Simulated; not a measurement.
# Mg3Tl3As2Zr2Be2, a composed functional: a self-consistent calculation at fixed positions

Program: an electronic-structure code (development build), plane waves with its own PAW datasets. The cell is a stack of two films. It was generated, and needn't be a real material.

## Input

Lengths are in Å, energies in eV and positions fractional. Keys for the starting density, mixing and convergence are left out.

```yaml
crystal:
  lattice:
    - [3.794152, -0.007341, -0.00215]
    - [0.007341, -3.792655, -0.007451]
    - [-0.01027, 0.035594, 18.097077]
  atoms:
    - { symbol: Mg, position: [0.153714, 0.427761, 0.048223] }
    - { symbol: Mg, position: [0.139177, 0.439472, 0.239337] }
    - { symbol: Mg, position: [0.118036, 0.433373, 0.422825] }
    - { symbol: Tl, position: [0.646513, 0.953546, 0.133733] }
    - { symbol: Tl, position: [0.622539, 0.9367, 0.329957] }
    - { symbol: Tl, position: [0.583788, 0.883929, 0.519132] }
    - { symbol: As, position: [0.605417, 0.902182, 0.840826] }
    - { symbol: As, position: [0.020828, 0.353805, 0.614823] }
    - { symbol: Zr, position: [0.538925, 0.921703, 0.67532] }
    - { symbol: Zr, position: [0.0937, 0.415021, 0.795901] }
    - { symbol: Be, position: [0.105237, 0.890667, 0.928944] }
    - { symbol: Be, position: [0.575841, 0.429083, 0.920995] }
kpoints:
  mp_grid: { grid: [5, 5, 1], shift: [0.5, 0.5, 0.0] }
magnetization:
  spin_polarized: false
scf:
  occupations: { method: fermi_dirac }
  lower_state_search: "off"
hamiltonian:
  pseudopotentials: { kind: paw }
  xc: { exchange: r2scan, correlation: pbe }
basis:
  ecutwfc: 500
```

## Result

- Free energy: -58454.7656 eV per cell, -4871.2305 eV per atom (its zero depends on the PAW datasets)
- Energy extrapolated to zero smearing: -58454.6927 eV per cell
- Valence electrons: 127
- k-points at the start of the run: 13
- Spin: not polarised

Electrons near each atom are the smooth valence density's integral over a sphere (radii in Å: Mg 1.40, Tl 1.40, As 1.40, Zr 1.40, Be 1.31). The spheres may overlap, only waves up to 11 Å⁻¹ are summed, and the values aren't ionic charges.

| Atom | Electrons |
|---|---|
| Mg 1 | 8.76 |
| Mg 2 | 8.74 |
| Mg 3 | 8.76 |
| Tl 4 | 11.31 |
| Tl 5 | 11.35 |
| Tl 6 | 11.35 |
| As 7 | 14.41 |
| As 8 | 14.15 |
| Zr 9 | 9.91 |
| Zr 10 | 9.95 |
| Be 11 | 1.56 |
| Be 12 | 1.67 |

Long-wave Fourier components of the smooth valence density, as its integral over the cell times exp(-iG·r), in electrons:

| h k l | d, Å | Re | Im |
|---|---|---|---|
| 0 0 1 | 18.097 | -10.6 | 9.19 |
| 0 0 2 | 9.049 | -10.0 | -4.80 |
| 0 0 3 | 6.032 | -8.44 | -1.03 |
| 0 0 4 | 4.524 | -16.9 | -18.9 |
| 1 0 0 | 3.794 | -2.44 | 2.60 |
| 0 1 0 | 3.793 | 3.68 | -0.56 |
| 0 1 -1 | 3.715 | 0.33 | -1.44 |
| 1 0 -1 | 3.714 | 0.81 | -0.37 |
| 1 0 1 | 3.713 | -5.32 | -2.84 |
| 0 1 1 | 3.709 | -0.40 | 4.95 |
| 0 0 5 | 3.619 | 7.14 | -19.8 |
| 0 1 -2 | 3.503 | 4.14 | -3.79 |
| 1 0 -2 | 3.500 | 4.47 | 4.32 |
| 1 0 2 | 3.498 | 1.30 | -10.2 |

This state isn't known to be the ground state.
